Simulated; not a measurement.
# Pb2CoTeO6Au3RbSe2, PBE: a self-consistent calculation at fixed positions

Program: an electronic-structure code (development build), plane waves with its own PAW datasets. The cell is a stack of two films. It was generated, and needn't be a real material.

## Input

Lengths are in Å, energies in eV and positions fractional. Keys for the starting density, mixing and convergence are left out.

```yaml
crystal:
  lattice:
    - [5.864225, -0.008057, 0.041851]
    - [-2.92471, -5.000924, 0.004877]
    - [0.074255, -0.052855, 10.390946]
  atoms:
    - { symbol: Pb, position: [0.025992, 0.000849, 0.066056] }
    - { symbol: Pb, position: [0.351445, 0.668037, 0.259904] }
    - { symbol: Co, position: [0.658271, 0.286546, 0.151684] }
    - { symbol: Te, position: [0.02708, 0.004385, 0.390602] }
    - { symbol: O, position: [0.815325, 0.660399, 0.24043] }
    - { symbol: O, position: [0.997414, 0.510305, 0.054236] }
    - { symbol: O, position: [0.51018, 0.987133, 0.05218] }
    - { symbol: O, position: [0.31032, 0.125848, 0.286476] }
    - { symbol: O, position: [0.873794, 0.17359, 0.27865] }
    - { symbol: O, position: [0.514559, 0.463258, 0.054295] }
    - { symbol: Au, position: [0.727591, 0.930147, 0.534167] }
    - { symbol: Au, position: [0.234804, 0.40063, 0.513506] }
    - { symbol: Au, position: [0.180108, 0.901183, 0.546122] }
    - { symbol: Rb, position: [0.761134, 0.476023, 0.822247] }
    - { symbol: Se, position: [0.044885, 0.09199, 0.715296] }
    - { symbol: Se, position: [0.406689, 0.77336, 0.914639] }
kpoints:
  mp_grid: { grid: [4, 4, 2], shift: [0.0, 0.5, 0.5] }
magnetization:
  spin_polarized: true
scf:
  occupations: { method: methfessel_paxton, width: 0.1285 }
hamiltonian:
  pseudopotentials: { kind: paw }
  xc: pbe
basis:
  ecutwfc: 420
```

## Result

- Free energy: -92960.4800 eV per cell, -5810.0300 eV per atom (its zero depends on the PAW datasets)
- Energy extrapolated to zero smearing: -92960.4785 eV per cell
- Valence electrons: 195
- k-points at the start of the run: 16
- Spin: collinear
- Total spin moment of the cell: about 2.2 μB

Electrons near each atom are the smooth valence density's integral over a sphere (radii in Å: Pb 1.40, Co 1.39, Te 1.40, O 0.95, Au 1.40, Rb 1.40, Se 1.40). The spheres may overlap, only waves up to 11 Å⁻¹ are summed, and the values aren't ionic charges. The spin moments are the program's own, from other spheres that don't overlap.

| Atom | Electrons | Spin moment, μB |
|---|---|---|
| Pb 1 | 11.76 | 0.00 |
| Pb 2 | 11.78 | 0.00 |
| Co 3 | 16.96 | 1.73 |
| Te 4 | 15.98 | 0.00 |
| O 5 | 5.51 | 0.01 |
| O 6 | 5.45 | -0.03 |
| O 7 | 5.70 | 0.12 |
| O 8 | 5.77 | 0.03 |
| O 9 | 5.61 | 0.04 |
| O 10 | 5.47 | 0.04 |
| Au 11 | 18.27 | 0.01 |
| Au 12 | 18.06 | 0.01 |
| Au 13 | 18.43 | 0.00 |
| Rb 14 | 7.49 | 0.00 |
| Se 15 | 15.20 | 0.02 |
| Se 16 | 15.08 | 0.00 |

Long-wave Fourier components of the smooth valence density, as its integral over the cell times exp(-iG·r), in electrons:

| h k l | d, Å | Re | Im |
|---|---|---|---|
| 0 0 1 | 10.390 | -16.0 | -23.6 |
| 0 0 2 | 5.195 | 25.0 | -21.2 |
| 1 0 0 | 5.066 | 15.6 | -14.4 |
| 1 -1 0 | 5.053 | 18.8 | 10.8 |
| 0 1 0 | 5.005 | 33.9 | 1.49 |
| 1 0 1 | 4.585 | -19.1 | 27.5 |
| 1 -1 1 | 4.557 | -40.0 | -9.61 |
| 1 -1 -1 | 4.532 | -22.1 | -22.6 |
| 0 1 1 | 4.527 | -33.2 | 5.93 |
| 1 0 -1 | 4.522 | -34.5 | 12.5 |
| 0 1 -1 | 4.491 | -15.7 | -7.01 |
| 1 0 2 | 3.659 | 8.14 | -18.4 |
| 1 -1 2 | 3.635 | -10.7 | 14.0 |
| 0 1 2 | 3.623 | -5.92 | 11.6 |

This state isn't known to be the ground state.
